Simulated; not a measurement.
# Al2HgSe4, BLYP: a self-consistent calculation at fixed positions

Program: an electronic-structure code (development build), plane waves with its own PAW datasets. The cell is strained, with displaced atoms. It was generated, and needn't be a real material.

## Input

Lengths are in Å, energies in eV and positions fractional. Keys for the starting density, mixing and convergence are left out.

```yaml
crystal:
  lattice:
    - [-0.004684, 5.808425, 0.004763]
    - [5.810857, -0.004684, 0.014005]
    - [2.889911, 2.89739, -5.436657]
  atoms:
    - { symbol: Al, position: [0.783381, 0.200185, 0.55211] }
    - { symbol: Hg, position: [0.005089, 0.004533, 0.010507] }
    - { symbol: Se, position: [0.395409, 0.394158, 0.756285] }
    - { symbol: Se, position: [0.624042, 0.109825, 0.28977] }
    - { symbol: Se, position: [0.862851, 0.881693, 0.723755] }
    - { symbol: Se, position: [0.144175, 0.601653, 0.240501] }
    - { symbol: Al, position: [0.425666, 0.416283, 0.040903] }
kpoints:
  mp_grid: { grid: [4, 4, 4], shift: [0.0, 0.0, 0.0] }
magnetization:
  spin_polarized: false
scf:
  occupations: { method: fermi_dirac, width: 0.0764 }
  lower_state_search: "off"
hamiltonian:
  pseudopotentials: { kind: paw }
  xc: blyp
basis:
  ecutwfc: 420
```

## Result

- Free energy: -36844.7063 eV per cell, -5263.5295 eV per atom (its zero depends on the PAW datasets)
- Energy extrapolated to zero smearing: -36844.7063 eV per cell
- Valence electrons: 90
- k-points at the start of the run: 36
- Spin: not polarised

Electrons near each atom are the smooth valence density's integral over a sphere (radii in Å: Al 1.40, Hg 1.40, Se 1.40). The spheres may overlap, only waves up to 11 Å⁻¹ are summed, and the values aren't ionic charges.

| Atom | Electrons |
|---|---|
| Al 1 | 2.81 |
| Hg 2 | 18.69 |
| Se 3 | 15.27 |
| Se 4 | 15.09 |
| Se 5 | 15.33 |
| Se 6 | 15.22 |
| Al 7 | 2.52 |

Long-wave Fourier components of the smooth valence density, as its integral over the cell times exp(-iG·r), in electrons:

| h k l | d, Å | Re | Im |
|---|---|---|---|
| 0 0 1 | 5.446 | 12.6 | -0.74 |
| 0 1 0 | 5.137 | 14.7 | -2.44 |
| 1 0 0 | 5.129 | 12.3 | 1.19 |
| 1 0 1 | 5.122 | 11.9 | -9.41 |
| 0 1 1 | 5.117 | 8.62 | 0.33 |
| 1 -1 0 | 4.111 | 15.7 | 6.55 |
| 1 1 1 | 4.105 | 15.3 | -0.56 |
| 1 1 0 | 3.285 | 15.4 | 45.7 |
| 1 -1 1 | 3.285 | 17.9 | 43.3 |
| 1 -1 -1 | 3.278 | 12.6 | -44.7 |
| 1 1 2 | 3.271 | 11.7 | -46.3 |
| 0 1 -1 | 3.086 | 8.41 | 0.90 |
| 1 0 -1 | 3.081 | 15.9 | -3.65 |
| 1 0 2 | 3.076 | 13.2 | -9.02 |

This state isn't known to be the ground state.
